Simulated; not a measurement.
# Mn2Cl4, PBE +U: a self-consistent calculation at fixed positions

Program: an electronic-structure code (development build), plane waves with its own PAW datasets. The cell is a known structure type with other elements put in, at an estimated volume. It was generated, and needn't be a real material.

## Input

Lengths are in Å, energies in eV and positions fractional. Keys for the starting density, mixing and convergence are left out.

```yaml
crystal:
  lattice:
    - [6.06164659, 0.0, 0.0]
    - [0.0, 6.06164659, 0.0]
    - [0.0, 0.0, 3.98463355]
  atoms:
    - { symbol: Mn, position: [0.0, 0.0, 0.0], spin: 5.0 }
    - { symbol: Mn, position: [0.5, 0.5, 0.5], spin: -5.0 }
    - { symbol: Cl, position: [0.304, 0.304, 0.0] }
    - { symbol: Cl, position: [0.696, 0.696, 0.0] }
    - { symbol: Cl, position: [0.804, 0.196, 0.5] }
    - { symbol: Cl, position: [0.196, 0.804, 0.5] }
kpoints:
  mp_grid: { grid: [3, 3, 5], shift: [0.0, 0.0, 0.0] }
magnetization:
  spin_polarized: true
scf:
  occupations: { method: fermi_dirac, width: 0.0114 }
hamiltonian:
  pseudopotentials: { kind: paw }
  xc: pbe
  hubbard:
    projectors: all-electron-ortho-atomic
    sites: [{ species: Mn, l: d, u_eff: 6.01 }]
basis:
  ecutwfc: 420
```

## Result

- Free energy: -12120.4310 eV per cell, -2020.0718 eV per atom (its zero depends on the PAW datasets)
- Energy extrapolated to zero smearing: -12120.4310 eV per cell
- Valence electrons: 58
- k-points at the start of the run: 12
- Spin: collinear
- Total spin moment of the cell: about 0.0 μB

Electrons near each atom are the smooth valence density's integral over a sphere (radii in Å: Mn 1.40, Cl 1.28). The spheres may overlap, only waves up to 11 Å⁻¹ are summed, and the values aren't ionic charges. The spin moments are the program's own, from other spheres that don't overlap.

| Atom | Electrons | Spin moment, μB |
|---|---|---|
| Mn 1 | 13.65 | 4.58 |
| Mn 2 | 13.65 | -4.58 |
| Cl 3 | 6.25 | -0.01 |
| Cl 4 | 6.25 | -0.01 |
| Cl 5 | 6.25 | 0.01 |
| Cl 6 | 6.25 | 0.01 |

Long-wave Fourier components of the smooth valence density, as its integral over the cell times exp(-iG·r), in electrons:

| h k l | d, Å | Re | Im |
|---|---|---|---|
| 1 1 0 | 4.286 | 26.1 | 0.00 |
| 1 -1 0 | 4.286 | 26.1 | 0.00 |
| 0 1 1 | 3.330 | 16.2 | 0.00 |
| 0 1 -1 | 3.330 | 16.2 | 0.00 |
| 1 0 1 | 3.330 | 16.2 | 0.00 |
| 1 0 -1 | 3.330 | 16.2 | 0.00 |
| 0 2 0 | 3.031 | 9.57 | 0.00 |
| 2 0 0 | 3.031 | 9.57 | 0.00 |
| 1 1 1 | 2.918 | -12.1 | 0.00 |
| 1 1 -1 | 2.918 | -12.1 | 0.00 |
| 1 -1 1 | 2.918 | 12.1 | 0.00 |
| 1 -1 -1 | 2.918 | 12.1 | 0.00 |
| 1 2 0 | 2.711 | 7.13 | 0.00 |
| 1 -2 0 | 2.711 | -7.13 | 0.00 |

This state isn't known to be the ground state.
